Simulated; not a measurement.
# As2CaZn2, r2SCAN: a self-consistent calculation at fixed positions

Program: an electronic-structure code (development build), plane waves with its own PAW datasets. The cell matches entry 7221219 of the Crystallography Open Database, at 0.979 times its volume per atom.

## Input

Lengths are in Å, energies in eV and positions fractional. Keys for the starting density, mixing and convergence are left out.

```yaml
crystal:
  lattice:
    - [4.1329212, 0.0, 0.0]
    - [-2.0664606, 3.57921701, 0.0]
    - [0.0, 0.0, 6.96102298]
  atoms:
    - { symbol: As, position: [0.3333, 0.6667, 0.2583] }
    - { symbol: As, position: [0.6667, 0.3333, 0.7417] }
    - { symbol: Ca, position: [0.0, 0.0, 0.0] }
    - { symbol: Zn, position: [0.3333, 0.6667, 0.6303] }
    - { symbol: Zn, position: [0.6667, 0.3333, 0.3697] }
kpoints:
  mp_grid: { grid: [5, 5, 3], shift: [0.0, 0.0, 0.5] }
magnetization:
  spin_polarized: false
scf:
  occupations: { method: gaussian, width: 0.0356 }
  lower_state_search: "off"
hamiltonian:
  pseudopotentials: { kind: paw }
  xc: r2scan
basis:
  ecutwfc: 500
```

## Result

- Free energy: -18206.1640 eV per cell, -3641.2328 eV per atom (its zero depends on the PAW datasets)
- Energy extrapolated to zero smearing: -18206.1640 eV per cell
- Valence electrons: 64
- k-points at the start of the run: 24
- Spin: not polarised

Electrons near each atom are the smooth valence density's integral over a sphere (radii in Å: As 1.40, Ca 1.40, Zn 1.40). The spheres may overlap, only waves up to 11 Å⁻¹ are summed, and the values aren't ionic charges.

| Atom | Electrons |
|---|---|
| As 1 | 14.36 |
| As 2 | 14.36 |
| Ca 3 | 8.43 |
| Zn 4 | 11.33 |
| Zn 5 | 11.33 |

Long-wave Fourier components of the smooth valence density, as its integral over the cell times exp(-iG·r), in electrons:

| h k l | d, Å | Re | Im |
|---|---|---|---|
| 0 0 1 | 6.961 | -7.90 | 0.00 |
| 1 0 0 | 3.579 | -14.1 | 0.00 |
| 0 1 0 | 3.579 | -14.1 | 0.00 |
| 1 -1 0 | 3.579 | -14.1 | 0.00 |
| 0 0 2 | 3.481 | -17.0 | 0.00 |
| 1 0 1 | 3.183 | 5.10 | 0.00 |
| 1 0 -1 | 3.183 | 19.5 | 0.00 |
| 0 1 1 | 3.183 | 19.5 | 0.00 |
| 0 1 -1 | 3.183 | 5.10 | 0.00 |
| 1 -1 1 | 3.183 | 19.5 | 0.00 |
| 1 -1 -1 | 3.183 | 5.11 | 0.00 |
| 1 0 2 | 2.495 | 2.49 | 0.00 |
| 1 0 -2 | 2.495 | 25.5 | 0.00 |
| 0 1 2 | 2.495 | 25.5 | 0.00 |

This state isn't known to be the ground state.
